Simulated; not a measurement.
# Bi2Se2Rh, r2SCAN: a self-consistent calculation at fixed positions

Program: an electronic-structure code (development build), plane waves with its own PAW datasets. The cell is a known structure type with other elements put in, at an estimated volume. It was generated, and needn't be a real material.

## Input

Lengths are in Å, energies in eV and positions fractional. Keys for the starting density, mixing and convergence are left out.

```yaml
crystal:
  lattice:
    - [4.029494, 0.0, 0.0]
    - [-2.014747, 3.48965, 0.0]
    - [-2.014747, 1.163217, 9.355912]
  atoms:
    - { symbol: Bi, position: [0.39806, 0.60194, 0.19418] }
    - { symbol: Bi, position: [0.60194, 0.39806, 0.80582] }
    - { symbol: Se, position: [0.2116, 0.7884, 0.6348] }
    - { symbol: Se, position: [0.7884, 0.2116, 0.3652] }
    - { symbol: Rh, position: [0.0, 0.0, 0.0] }
kpoints:
  mp_grid: { grid: [5, 5, 2], shift: [0.5, 0.5, 0.0] }
magnetization:
  spin_polarized: false
scf:
  occupations: { method: fermi_dirac, width: 0.0549 }
  lower_state_search: "off"
hamiltonian:
  pseudopotentials: { kind: paw }
  xc: r2scan
basis:
  ecutwfc: 500
```

## Result

- Free energy: -42192.9434 eV per cell, -8438.5887 eV per atom (its zero depends on the PAW datasets)
- Energy extrapolated to zero smearing: -42192.9142 eV per cell
- Valence electrons: 79
- k-points at the start of the run: 18
- Spin: not polarised

Electrons near each atom are the smooth valence density's integral over a sphere (radii in Å: Bi 1.40, Se 1.40, Rh 1.40). The spheres may overlap, only waves up to 11 Å⁻¹ are summed, and the values aren't ionic charges.

| Atom | Electrons |
|---|---|
| Bi 1 | 12.72 |
| Bi 2 | 12.72 |
| Se 3 | 14.90 |
| Se 4 | 14.90 |
| Rh 5 | 16.15 |

Long-wave Fourier components of the smooth valence density, as its integral over the cell times exp(-iG·r), in electrons:

| h k l | d, Å | Re | Im |
|---|---|---|---|
| 0 0 1 | 9.356 | 5.42 | 0.00 |
| 0 0 2 | 4.678 | -6.16 | 0.00 |
| 0 1 0 | 3.463 | 3.21 | 0.00 |
| 1 0 0 | 3.463 | 3.21 | 0.00 |
| 1 -1 -1 | 3.463 | 3.21 | 0.00 |
| 0 1 1 | 3.386 | -3.90 | 0.00 |
| 1 0 -1 | 3.386 | -3.90 | 0.00 |
| 1 -1 0 | 3.386 | -3.90 | 0.00 |
| 0 1 -1 | 3.125 | 10.2 | 0.00 |
| 1 0 1 | 3.125 | 10.2 | 0.00 |
| 1 -1 -2 | 3.125 | 10.2 | 0.00 |
| 0 0 3 | 3.119 | 15.3 | 0.00 |
| 0 1 2 | 2.964 | 46.3 | 0.00 |
| 1 0 -2 | 2.964 | 46.3 | 0.00 |

This state isn't known to be the ground state.
